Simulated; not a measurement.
# Mn2S6Pb2, a composed functional +U: a self-consistent calculation at fixed positions

Program: an electronic-structure code (development build), plane waves with its own PAW datasets. The cell is a known structure type with other elements put in, at an estimated volume. It was generated, and needn't be a real material.

## Input

Lengths are in Å, energies in eV and positions fractional. Keys for the starting density, mixing and convergence are left out.

```yaml
crystal:
  lattice:
    - [6.19641596, 0.0, 0.0]
    - [3.09820798, -5.37092293, 0.0]
    - [2.07175571, 0.0, -6.7093284]
  atoms:
    - { symbol: Mn, position: [0.333, 0.334, 0.0] }
    - { symbol: Mn, position: [0.667, 0.666, 0.0] }
    - { symbol: S, position: [0.751, 0.0, 0.753] }
    - { symbol: S, position: [0.249, 0.0, 0.247] }
    - { symbol: Pb, position: [0.057, 0.0, 0.829] }
    - { symbol: Pb, position: [0.943, 0.0, 0.171] }
    - { symbol: S, position: [0.414, 0.668, 0.752] }
    - { symbol: S, position: [0.918, 0.668, 0.248] }
    - { symbol: S, position: [0.586, 0.332, 0.248] }
    - { symbol: S, position: [0.082, 0.332, 0.752] }
kpoints:
  mp_grid: { grid: [4, 4, 3], shift: [0.0, 0.0, 0.0] }
magnetization:
  spin_polarized: false
scf:
  occupations: { method: tetrahedron }
  lower_state_search: "off"
hamiltonian:
  pseudopotentials: { kind: paw }
  xc: { exchange: { b88: 0.38, rpw86: 0.62 }, correlation: lyp }
  hubbard:
    projectors: all-electron-ortho-atomic
    sites: [{ species: Mn, l: d, u_eff: 2.69 }]
basis:
  ecutwfc: 420
```

## Result

- Free energy: -37214.8483 eV per cell, -3721.4848 eV per atom (its zero depends on the PAW datasets)
- Valence electrons: 94
- k-points at the start of the run: 17
- Spin: not polarised

Electrons near each atom are the smooth valence density's integral over a sphere (radii in Å: Mn 1.40, S 1.32, Pb 1.40). The spheres may overlap, only waves up to 11 Å⁻¹ are summed, and the values aren't ionic charges.

| Atom | Electrons |
|---|---|
| Mn 1 | 13.97 |
| Mn 2 | 13.97 |
| S 3 | 5.60 |
| S 4 | 5.60 |
| Pb 5 | 13.28 |
| Pb 6 | 13.28 |
| S 7 | 5.57 |
| S 8 | 5.57 |
| S 9 | 5.57 |
| S 10 | 5.57 |

Eigenvalues of the Hubbard occupation matrices (for one spin):

- Mn 1 3d: 0.23 0.24 0.41 0.98 0.98
- Mn 2 3d: 0.23 0.24 0.41 0.98 0.98

Long-wave Fourier components of the smooth valence density, as its integral over the cell times exp(-iG·r), in electrons:

| h k l | d, Å | Re | Im |
|---|---|---|---|
| 0 0 1 | 6.709 | 39.2 | 0.00 |
| 0 1 0 | 5.371 | 8.98 | 0.00 |
| 1 0 0 | 5.185 | 7.60 | 0.00 |
| 1 1 0 | 5.185 | 7.60 | 0.00 |
| 1 0 1 | 4.738 | 3.23 | 0.00 |
| 1 1 1 | 4.738 | 3.23 | 0.00 |
| 0 1 1 | 4.193 | -2.78 | 0.00 |
| 0 1 -1 | 4.193 | -2.78 | 0.00 |
| 1 0 -1 | 3.670 | -8.89 | 0.00 |
| 1 1 -1 | 3.670 | -8.89 | 0.00 |
| 0 0 2 | 3.355 | -5.66 | 0.00 |
| 1 0 2 | 3.222 | -14.3 | 0.00 |
| 1 1 2 | 3.222 | -14.3 | 0.00 |
| 1 2 0 | 3.064 | 35.1 | 0.00 |

A later search on this cell and these settings reached a state 1.9 meV per atom lower, so the state above isn't the ground state.
